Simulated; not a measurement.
# Nb4Rh4Ge4, PBE with spin-orbit coupling: a self-consistent calculation at fixed positions

Program: an electronic-structure code (development build), plane waves with its own PAW datasets. The cell is a known structure type with other elements put in, then strained and with its atoms displaced. It was generated, and needn't be a real material.

## Input

Lengths are in Å, energies in eV and positions fractional. Keys for the starting density, mixing and convergence are left out.

```yaml
crystal:
  lattice:
    - [6.239957, -0.06699, 0.001007]
    - [-0.040002, 3.749887, 0.038761]
    - [0.001152, 0.074231, 7.411667]
  atoms:
    - { symbol: Nb, position: [0.011653, 0.241972, 0.668554] }
    - { symbol: Nb, position: [0.473805, 0.760477, 0.178179] }
    - { symbol: Nb, position: [0.51155, 0.250243, 0.817347] }
    - { symbol: Nb, position: [0.981459, 0.746203, 0.332418] }
    - { symbol: Rh, position: [0.14915, 0.24179, 0.065697] }
    - { symbol: Rh, position: [0.334536, 0.763183, 0.560913] }
    - { symbol: Rh, position: [0.661787, 0.259912, 0.423812] }
    - { symbol: Rh, position: [0.85145, 0.754874, 0.935106] }
    - { symbol: Ge, position: [0.28062, 0.241586, 0.368938] }
    - { symbol: Ge, position: [0.214577, 0.732871, 0.880922] }
    - { symbol: Ge, position: [0.781326, 0.259036, 0.119844] }
    - { symbol: Ge, position: [0.712293, 0.750469, 0.616457] }
kpoints:
  mp_grid: { grid: [3, 5, 3], shift: [0.0, 0.5, 0.0] }
magnetization:
  noncollinear: true
  spin_orbit: true
scf:
  occupations: { method: fermi_dirac }
hamiltonian:
  pseudopotentials: { kind: paw_fr }
  xc: pbe
basis:
  ecutwfc: 420
```

## Result

- Free energy: -61017.8813 eV per cell, -5084.8234 eV per atom (its zero depends on the PAW datasets)
- Energy extrapolated to zero smearing: -61017.7787 eV per cell
- Valence electrons: 176
- k-points at the start of the run: 23
- Spin: spinor wavefunctions, with every site's spin moment under 0.01 μB

Electrons near each atom are the smooth valence density's integral over a sphere (radii in Å: Nb 1.40, Rh 1.40, Ge 1.40). The spheres may overlap, only waves up to 11 Å⁻¹ are summed, and the values aren't ionic charges.

| Atom | Electrons |
|---|---|
| Nb 1 | 11.38 |
| Nb 2 | 11.42 |
| Nb 3 | 11.36 |
| Nb 4 | 11.45 |
| Rh 5 | 16.82 |
| Rh 6 | 16.76 |
| Rh 7 | 16.79 |
| Rh 8 | 16.75 |
| Ge 9 | 13.94 |
| Ge 10 | 13.92 |
| Ge 11 | 13.91 |
| Ge 12 | 13.85 |

Long-wave Fourier components of the smooth valence density, as the integral over the cell of the density times exp(-iG·r), in electrons:

| h k l | d, Å | Re | Im |
|---|---|---|---|
| 0 0 1 | 7.410 | -0.79 | -2.17 |
| 1 0 0 | 6.239 | 2.30 | -0.80 |
| 1 0 1 | 4.774 | 17.8 | -0.08 |
| 1 0 -1 | 4.771 | 17.6 | -1.23 |
| 0 1 0 | 3.749 | 0.89 | -0.04 |
| 0 0 2 | 3.705 | 15.8 | 1.26 |
| 0 1 1 | 3.373 | -21.4 | -1.05 |
| 0 1 -1 | 3.318 | 19.6 | -0.84 |
| 1 -1 0 | 3.244 | -1.74 | -1.90 |
| 1 0 2 | 3.187 | 12.3 | 0.48 |
| 1 0 -2 | 3.185 | -5.13 | 0.52 |
| 1 1 0 | 3.183 | 1.14 | -1.58 |
| 2 0 0 | 3.119 | -25.5 | 0.40 |
| 1 -1 -1 | 2.991 | 4.97 | 0.32 |

This state isn't known to be the ground state.
